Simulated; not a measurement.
# Tl2S4Al2, r2SCAN: a self-consistent calculation at fixed positions

Program: an electronic-structure code (development build), plane waves with its own PAW datasets. The cell is a known structure type with other elements put in, at an estimated volume. It was generated, and needn't be a real material.

## Input

Lengths are in Å, energies in eV and positions fractional. Keys for the starting density, mixing and convergence are left out.

```yaml
crystal:
  lattice:
    - [0.0, 0.0, 6.198532]
    - [3.98421, -3.98421, 3.099266]
    - [3.98421, 3.98421, -3.099266]
  atoms:
    - { symbol: Tl, position: [0.25, 0.0, 0.0] }
    - { symbol: Tl, position: [0.75, 0.0, 0.0] }
    - { symbol: S, position: [0.6667, 0.5, 0.8334] }
    - { symbol: S, position: [0.1667, 0.1666, 0.5] }
    - { symbol: S, position: [0.3333, 0.5, 0.1666] }
    - { symbol: S, position: [0.8333, 0.8334, 0.5] }
    - { symbol: Al, position: [0.75, 0.5, 0.5] }
    - { symbol: Al, position: [0.25, 0.5, 0.5] }
kpoints:
  mp_grid: { grid: [4, 3, 3], shift: [0.0, 0.5, 0.5] }
magnetization:
  spin_polarized: false
scf:
  occupations: { method: cold, width: 0.0411 }
  lower_state_search: "off"
hamiltonian:
  pseudopotentials: { kind: paw }
  xc: r2scan
basis:
  ecutwfc: 500
```

## Result

- Free energy: -27628.4370 eV per cell, -3453.5546 eV per atom (its zero depends on the PAW datasets)
- Energy extrapolated to zero smearing: -27628.4370 eV per cell
- Valence electrons: 56
- k-points at the start of the run: 14
- Spin: not polarised

Electrons near each atom are the smooth valence density's integral over a sphere (radii in Å: Tl 1.40, S 1.32, Al 1.40). The spheres may overlap, only waves up to 11 Å⁻¹ are summed, and the values aren't ionic charges.

| Atom | Electrons |
|---|---|
| Tl 1 | 11.17 |
| Tl 2 | 11.17 |
| S 3 | 5.29 |
| S 4 | 5.29 |
| S 5 | 5.29 |
| S 6 | 5.29 |
| Al 7 | 1.97 |
| Al 8 | 1.97 |

Long-wave Fourier components of the smooth valence density, as the integral over the cell of the density times exp(-iG·r), in electrons:

| h k l | d, Å | Re | Im |
|---|---|---|---|
| 0 0 1 | 5.635 | 12.8 | 0.00 |
| 0 1 0 | 5.635 | 12.8 | 0.00 |
| 0 1 1 | 3.984 | 12.1 | 0.00 |
| 0 1 -1 | 3.984 | 12.1 | 0.00 |
| 2 1 -1 | 3.099 | -3.87 | 0.00 |
| 1 0 1 | 3.089 | -8.42 | 0.00 |
| 1 0 -2 | 3.089 | 8.42 | 0.00 |
| 1 1 1 | 3.089 | 8.42 | 0.00 |
| 1 1 -2 | 3.089 | -8.42 | 0.00 |
| 1 2 0 | 3.089 | -8.42 | 0.00 |
| 1 2 -1 | 3.089 | 8.42 | 0.00 |
| 1 -1 0 | 3.089 | 8.42 | 0.00 |
| 1 -1 -1 | 3.089 | -8.42 | 0.00 |
| 0 0 2 | 2.817 | 15.6 | 0.00 |

This state isn't known to be the ground state.
